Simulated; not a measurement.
# Yb2, PBE: a self-consistent calculation at fixed positions

Program: an electronic-structure code (development build), plane waves with its own PAW datasets. The cell is a crystal's, with a point defect. It was generated, and needn't be a real material.

## Input

Lengths are in Å, energies in eV and positions fractional. Keys for the starting density, mixing and convergence are left out.

```yaml
crystal:
  lattice:
    - [2.541181, 4.384076, -0.004764]
    - [-2.492376, 4.355899, -0.016524]
    - [0.007476, -0.007813, 3.220682]
  atoms:
    - { symbol: Yb, position: [0.346047, 0.33701, 0.533388] }
    - { symbol: Yb, position: [0.668956, 0.674097, 0.476102] }
kpoints:
  mp_grid: { grid: [4, 4, 6], shift: [0.0, 0.0, 0.5] }
magnetization:
  spin_polarized: false
scf:
  occupations: { method: fermi_dirac }
  lower_state_search: "off"
hamiltonian:
  pseudopotentials: { kind: paw }
  xc: pbe
basis:
  ecutwfc: 420
```

## Result

- Free energy: -27587.5143 eV per cell, -13793.7572 eV per atom (its zero depends on the PAW datasets)
- Energy extrapolated to zero smearing: -27587.4382 eV per cell
- Valence electrons: 48
- k-points at the start of the run: 48
- Spin: not polarised

Electrons near each atom are the smooth valence density's integral over a sphere (radii in Å: Yb 1.40). The spheres may overlap, only waves up to 11 Å⁻¹ are summed, and the values aren't ionic charges.

| Atom | Electrons |
|---|---|
| Yb 1 | 22.18 |
| Yb 2 | 22.18 |

Long-wave Fourier components of the smooth valence density, as its integral over the cell times exp(-iG·r), in electrons:

| h k l | d, Å | Re | Im |
|---|---|---|---|
| 1 0 0 | 4.383 | -20.6 | 0.97 |
| 1 1 0 | 4.370 | -18.7 | 1.54 |
| 0 1 0 | 4.341 | -19.0 | 0.66 |
| 0 0 1 | 3.221 | -33.4 | 1.00 |
| 1 1 -1 | 2.599 | 18.9 | -0.99 |
| 1 0 1 | 2.597 | 20.1 | -1.55 |
| 0 1 -1 | 2.595 | 9.81 | -0.05 |
| 1 0 -1 | 2.593 | 11.1 | -0.19 |
| 1 1 1 | 2.587 | 9.47 | -1.06 |
| 0 1 1 | 2.579 | 19.0 | -1.23 |
| 2 1 0 | 2.534 | 29.2 | -3.79 |
| 1 -1 0 | 2.517 | 29.3 | -0.36 |
| 1 2 0 | 2.509 | 29.0 | -3.41 |
| 2 0 0 | 2.192 | -11.4 | 1.07 |

This state isn't known to be the ground state.
